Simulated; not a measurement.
# LuB2Rh3, PBE: a self-consistent calculation at fixed positions

Program: an electronic-structure code (development build), plane waves with its own PAW datasets. The cell is a known structure type with other elements put in, at an estimated volume. It was generated, and needn't be a real material.

## Input

Lengths are in Å, energies in eV and positions fractional. Keys for the starting density, mixing and convergence are left out.

```yaml
crystal:
  lattice:
    - [5.14265035, 0.0, 0.0]
    - [-2.57132568, 4.45366545, 0.0]
    - [0.0, 0.0, 3.1473974]
  atoms:
    - { symbol: Lu, position: [0.0, 0.0, 0.0] }
    - { symbol: B, position: [0.3333, 0.6667, 0.0] }
    - { symbol: B, position: [0.6666, 0.3333, 0.0] }
    - { symbol: Rh, position: [0.5, 0.0, 0.5] }
    - { symbol: Rh, position: [0.5, 0.5, 0.5] }
    - { symbol: Rh, position: [0.0, 0.5, 0.5] }
kpoints:
  mp_grid: { grid: [4, 4, 6], shift: [0.0, 0.0, 0.0] }
magnetization:
  spin_polarized: false
scf:
  occupations: { method: fermi_dirac }
hamiltonian:
  pseudopotentials: { kind: paw }
  xc: pbe
basis:
  ecutwfc: 420
```

## Result

- Free energy: -34256.6572 eV per cell, -5709.4429 eV per atom (its zero depends on the PAW datasets)
- Energy extrapolated to zero smearing: -34256.6281 eV per cell
- Valence electrons: 82
- k-points at the start of the run: 28
- Spin: not polarised

Electrons near each atom are the smooth valence density's integral over a sphere (radii in Å: Lu 1.40, B 1.15, Rh 1.40). The spheres may overlap, only waves up to 11 Å⁻¹ are summed, and the values aren't ionic charges.

| Atom | Electrons |
|---|---|
| Lu 1 | 23.01 |
| B 2 | 3.18 |
| B 3 | 3.18 |
| Rh 4 | 16.95 |
| Rh 5 | 16.95 |
| Rh 6 | 16.95 |

Long-wave Fourier components of the smooth valence density, as its integral over the cell times exp(-iG·r), in electrons:

| h k l | d, Å | Re | Im |
|---|---|---|---|
| 1 0 0 | 4.454 | 4.88 | 0.00 |
| 1 -1 0 | 4.454 | 4.88 | 0.00 |
| 0 1 0 | 4.454 | 4.88 | 0.00 |
| 0 0 1 | 3.147 | -12.8 | 0.00 |
| 2 -1 0 | 2.571 | 8.19 | 0.00 |
| 1 1 0 | 2.571 | 8.19 | 0.00 |
| 1 -2 0 | 2.571 | 8.19 | 0.00 |
| 1 0 1 | 2.570 | 23.7 | 0.00 |
| 1 0 -1 | 2.570 | 23.7 | 0.00 |
| 1 -1 1 | 2.570 | 23.7 | 0.00 |
| 1 -1 -1 | 2.570 | 23.7 | 0.00 |
| 0 1 1 | 2.570 | 23.7 | 0.00 |
| 0 1 -1 | 2.570 | 23.7 | 0.00 |
| 2 0 0 | 2.227 | 36.4 | 0.00 |

This state isn't known to be the ground state.
